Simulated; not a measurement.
# TmN, ωPBEh: a self-consistent calculation at fixed positions

Program: an electronic-structure code (development build), plane waves with its own PAW datasets. The cell matches entry 9008751 of the Crystallography Open Database, at 1.016 times its volume per atom.

## Input

Lengths are in Å, energies in eV and positions fractional. Keys for the starting density, mixing and convergence are left out.

```yaml
crystal:
  lattice:
    - [0.0, 2.417486, 2.417486]
    - [2.417486, 0.0, 2.417486]
    - [2.417486, 2.417486, 0.0]
  atoms:
    - { symbol: Tm, position: [0.0, 0.0, 0.0] }
    - { symbol: "N", position: [0.5, 0.5, 0.5] }
kpoints:
  mp_grid: { grid: [4, 4, 4], shift: [0, 0, 0] }
magnetization:
  spin_polarized: false
scf:
  occupations: { method: fermi_dirac }
hamiltonian:
  pseudopotentials: { kind: paw }
  xc: wpbeh
basis:
  ecutwfc: 420
```

## Result

The hybrid ran on the mesh above. Its free energy and density were then corrected to a 6×6×6 mesh, by adding the change that a PBE run showed between the two meshes.

- Free energy: -13287.6226 eV per cell, -6643.8113 eV per atom (its zero depends on the PAW datasets)
- Valence electrons: 28
- Spin: not polarised

Electrons near each atom are the smooth valence density's integral over a sphere (radii in Å: Tm 1.40, N 1.02). The spheres may overlap, only waves up to 11 Å⁻¹ are summed, and the values aren't ionic charges.

| Atom | Electrons |
|---|---|
| Tm 1 | 20.81 |
| N 2 | 4.88 |

Long-wave Fourier components of the smooth valence density, as its integral over the cell times exp(-iG·r), in electrons:

| h k l | d, Å | Re | Im |
|---|---|---|---|
| 0 0 1 | 2.792 | 11.6 | 0.00 |
| 0 1 0 | 2.792 | 11.6 | 0.00 |
| 1 0 0 | 2.792 | 11.6 | 0.00 |
| 1 1 1 | 2.792 | 11.6 | 0.00 |
| 0 1 1 | 2.417 | 16.4 | 0.00 |
| 1 0 1 | 2.417 | 16.4 | 0.00 |
| 1 1 0 | 2.417 | 16.4 | 0.00 |
| 0 1 -1 | 1.709 | 11.0 | 0.00 |
| 1 0 -1 | 1.709 | 11.0 | 0.00 |
| 1 1 2 | 1.709 | 11.0 | 0.00 |
| 1 2 1 | 1.709 | 11.0 | 0.00 |
| 1 -1 0 | 1.709 | 11.0 | 0.00 |
| 2 1 1 | 1.709 | 11.0 | 0.00 |
| 0 1 2 | 1.458 | 6.84 | 0.00 |

This state isn't known to be the ground state.
